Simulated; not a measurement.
# Te6Rh2, PBE: a self-consistent calculation at fixed positions

Program: an electronic-structure code (development build), plane waves with its own PAW datasets. The cell is a known structure type with other elements put in, at an estimated volume. It was generated, and needn't be a real material.

## Input

Lengths are in Å, energies in eV and positions fractional. Keys for the starting density, mixing and convergence are left out.

```yaml
crystal:
  lattice:
    - [3.179998, 5.504871, 0.0]
    - [3.179998, -5.504871, 0.0]
    - [2.119717, 0.0, -6.086987]
  atoms:
    - { symbol: Te, position: [0.226, 0.226, 0.781] }
    - { symbol: Te, position: [0.774, 0.774, 0.219] }
    - { symbol: Te, position: [0.425, 0.075, 0.219] }
    - { symbol: Te, position: [0.925, 0.575, 0.781] }
    - { symbol: Te, position: [0.575, 0.925, 0.781] }
    - { symbol: Te, position: [0.075, 0.425, 0.219] }
    - { symbol: Rh, position: [0.167, 0.833, 0.0] }
    - { symbol: Rh, position: [0.833, 0.167, 0.0] }
kpoints:
  mp_grid: { grid: [4, 4, 3], shift: [0.5, 0.5, 0.5] }
magnetization:
  spin_polarized: false
scf:
  occupations: { method: fermi_dirac, width: 0.019 }
  lower_state_search: "off"
hamiltonian:
  pseudopotentials: { kind: paw }
  xc: pbe
basis:
  ecutwfc: 420
```

## Result

- Free energy: -54683.9537 eV per cell, -6835.4942 eV per atom (its zero depends on the PAW datasets)
- Energy extrapolated to zero smearing: -54683.9475 eV per cell
- Valence electrons: 130
- k-points at the start of the run: 16
- Spin: not polarised

Electrons near each atom are the smooth valence density's integral over a sphere (radii in Å: Te 1.40, Rh 1.40). The spheres may overlap, only waves up to 11 Å⁻¹ are summed, and the values aren't ionic charges.

| Atom | Electrons |
|---|---|
| Te 1 | 14.19 |
| Te 2 | 14.19 |
| Te 3 | 14.20 |
| Te 4 | 14.20 |
| Te 5 | 14.20 |
| Te 6 | 14.20 |
| Rh 7 | 17.10 |
| Rh 8 | 17.10 |

Long-wave Fourier components of the smooth valence density, as its integral over the cell times exp(-iG·r), in electrons:

| h k l | d, Å | Re | Im |
|---|---|---|---|
| 0 0 1 | 6.087 | 46.0 | 0.00 |
| 1 -1 0 | 5.505 | -19.4 | 0.00 |
| 0 1 0 | 5.273 | 18.3 | 0.00 |
| 1 0 0 | 5.273 | 18.3 | 0.00 |
| 0 1 1 | 4.716 | 16.5 | 0.00 |
| 1 0 1 | 4.716 | 16.5 | 0.00 |
| 1 -1 1 | 4.083 | -14.0 | 0.00 |
| 1 -1 -1 | 4.083 | -14.0 | 0.00 |
| 0 1 -1 | 3.515 | 11.0 | 0.00 |
| 1 0 -1 | 3.515 | 11.0 | 0.00 |
| 1 1 1 | 3.133 | 16.9 | 0.00 |
| 1 -2 0 | 3.132 | -19.4 | 0.00 |
| 2 -1 0 | 3.132 | -19.4 | 0.00 |
| 0 1 2 | 3.044 | 8.82 | 0.00 |

This state isn't known to be the ground state.
